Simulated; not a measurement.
# F2Se2Ho2, a composed functional: a self-consistent calculation at fixed positions

Program: an electronic-structure code (development build), plane waves with its own PAW datasets. The cell is a known structure type with other elements put in, then strained and with its atoms displaced. It was generated, and needn't be a real material.

## Input

Lengths are in Å, energies in eV and positions fractional. Keys for the starting density, mixing and convergence are left out.

```yaml
crystal:
  lattice:
    - [3.988617, -0.031313, 0.003707]
    - [-0.031313, 4.030372, -0.019569]
    - [0.006742, -0.035593, 7.124456]
  atoms:
    - { symbol: F, position: [0.800665, 0.172849, 0.996618] }
    - { symbol: F, position: [0.240019, 0.776879, 0.025136] }
    - { symbol: Se, position: [0.209783, 0.215415, 0.639627] }
    - { symbol: Se, position: [0.801444, 0.796628, 0.343311] }
    - { symbol: Ho, position: [0.165232, 0.21044, 0.225425] }
    - { symbol: Ho, position: [0.711279, 0.725116, 0.770703] }
kpoints:
  mp_grid: { grid: [5, 5, 3], shift: [0.5, 0.5, 0.5] }
magnetization:
  spin_polarized: false
scf:
  occupations: { method: cold, width: 0.0141 }
  lower_state_search: "off"
hamiltonian:
  pseudopotentials: { kind: paw }
  xc: { exchange: b88, correlation: none }
basis:
  ecutwfc: 420
```

## Result

- Free energy: -34963.7790 eV per cell, -5827.2965 eV per atom (its zero depends on the PAW datasets)
- Energy extrapolated to zero smearing: -34963.7788 eV per cell
- Valence electrons: 88
- k-points at the start of the run: 38
- Spin: not polarised

Electrons near each atom are the smooth valence density's integral over a sphere (radii in Å: F 0.96, Se 1.40, Ho 1.40). The spheres may overlap, only waves up to 11 Å⁻¹ are summed, and the values aren't ionic charges.

| Atom | Electrons |
|---|---|
| F 1 | 6.73 |
| F 2 | 6.71 |
| Se 3 | 15.09 |
| Se 4 | 15.26 |
| Ho 5 | 19.08 |
| Ho 6 | 18.77 |

Long-wave Fourier components of the smooth valence density, as the integral over the cell of the density times exp(-iG·r), in electrons:

| h k l | d, Å | Re | Im |
|---|---|---|---|
| 0 0 1 | 7.124 | 1.00 | -1.82 |
| 0 1 0 | 4.030 | 11.9 | 0.65 |
| 1 0 0 | 3.988 | 13.8 | 1.14 |
| 0 0 2 | 3.562 | -24.2 | -3.03 |
| 0 1 -1 | 3.522 | 9.65 | 8.32 |
| 0 1 1 | 3.493 | -8.70 | -5.56 |
| 1 0 1 | 3.483 | -10.6 | -11.1 |
| 1 0 -1 | 3.477 | 8.44 | 12.7 |
| 1 -1 0 | 2.857 | 37.8 | 7.48 |
| 1 1 0 | 2.813 | -28.4 | -12.5 |
| 0 1 -2 | 2.682 | 24.2 | -1.07 |
| 1 -1 1 | 2.659 | -15.5 | 3.69 |
| 1 0 2 | 2.659 | -29.4 | -5.56 |
| 0 1 2 | 2.656 | -22.9 | -3.05 |

This state isn't known to be the ground state. Spin polarisation was switched off, and a magnetic state may lie much lower.
